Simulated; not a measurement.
# Sm2S2, PBE +U: a self-consistent calculation at fixed positions

Program: an electronic-structure code (development build), plane waves with its own PAW datasets. The cell matches entry 1538686 of the Crystallography Open Database, at 1.027 times its volume per atom.

## Input

Lengths are in Å, energies in eV and positions fractional. Keys for the starting density, mixing and convergence are left out.

```yaml
crystal:
  lattice:
    - [2.96639357, 2.96639357, 5.93278714]
    - [-2.96639357, 2.96639357, 0.0]
    - [2.96639357, 2.96639357, 0.0]
  atoms:
    - { symbol: Sm, position: [0.0, 0.5, 0.5], spin: 5.0 }
    - { symbol: Sm, position: [0.5, 0.0, 0.5], spin: 5.0 }
    - { symbol: S, position: [0.0, 0.0, 0.0] }
    - { symbol: S, position: [0.5, 0.5, 0.0] }
kpoints:
  mp_grid: { grid: [3, 4, 5], shift: [0.0, 0.0, 0.5] }
magnetization:
  spin_polarized: true
scf:
  occupations: { method: cold, width: 0.0575 }
hamiltonian:
  pseudopotentials: { kind: paw }
  xc: pbe
  hubbard:
    projectors: all-electron-ortho-atomic
    sites: [{ species: Sm, l: f, u_eff: 3.26 }]
basis:
  ecutwfc: 420
```

## Result

- Free energy: -18300.9628 eV per cell, -4575.2407 eV per atom (its zero depends on the PAW datasets)
- Energy extrapolated to zero smearing: -18300.9628 eV per cell
- Valence electrons: 44
- k-points at the start of the run: 31 (the crystal's symmetry wasn't imposed)
- Spin: collinear
- Total spin moment of the cell: about 12.0 μB

Electrons near each atom are the smooth valence density's integral over a sphere (radii in Å: Sm 1.40, S 1.32). The spheres may overlap, only waves up to 11 Å⁻¹ are summed, and the values aren't ionic charges. The spin moments are the program's own, from other spheres that don't overlap.

| Atom | Electrons | Spin moment, μB |
|---|---|---|
| Sm 1 | 13.79 | 5.80 |
| Sm 2 | 13.79 | 5.80 |
| S 3 | 5.38 | -0.06 |
| S 4 | 5.38 | -0.06 |

Long-wave Fourier components of the smooth valence density, as its integral over the cell times exp(-iG·r), in electrons:

| h k l | d, Å | Re | Im |
|---|---|---|---|
| 1 -1 0 | 3.425 | -13.2 | 0.00 |
| 2 0 1 | 3.425 | -13.2 | 0.00 |
| 0 0 1 | 3.425 | -13.2 | 0.00 |
| 1 1 0 | 3.425 | -13.2 | 0.00 |
| 1 -1 1 | 2.966 | 22.8 | 0.00 |
| 2 0 0 | 2.966 | 22.8 | 0.00 |
| 1 1 1 | 2.966 | 22.8 | 0.00 |
| 1 -1 -1 | 2.098 | 13.3 | 0.00 |
| 0 2 0 | 2.098 | 13.3 | 0.00 |
| 3 -1 1 | 2.098 | 13.3 | 0.00 |
| 1 1 -1 | 2.098 | 13.3 | 0.00 |
| 2 0 2 | 2.098 | 13.3 | 0.00 |
| 3 1 1 | 2.098 | 13.3 | 0.00 |
| 1 0 2 | 1.978 | -0.05 | 0.00 |

This state isn't known to be the ground state. An open f shell has many self-consistent states, and a run often ends in a higher one.
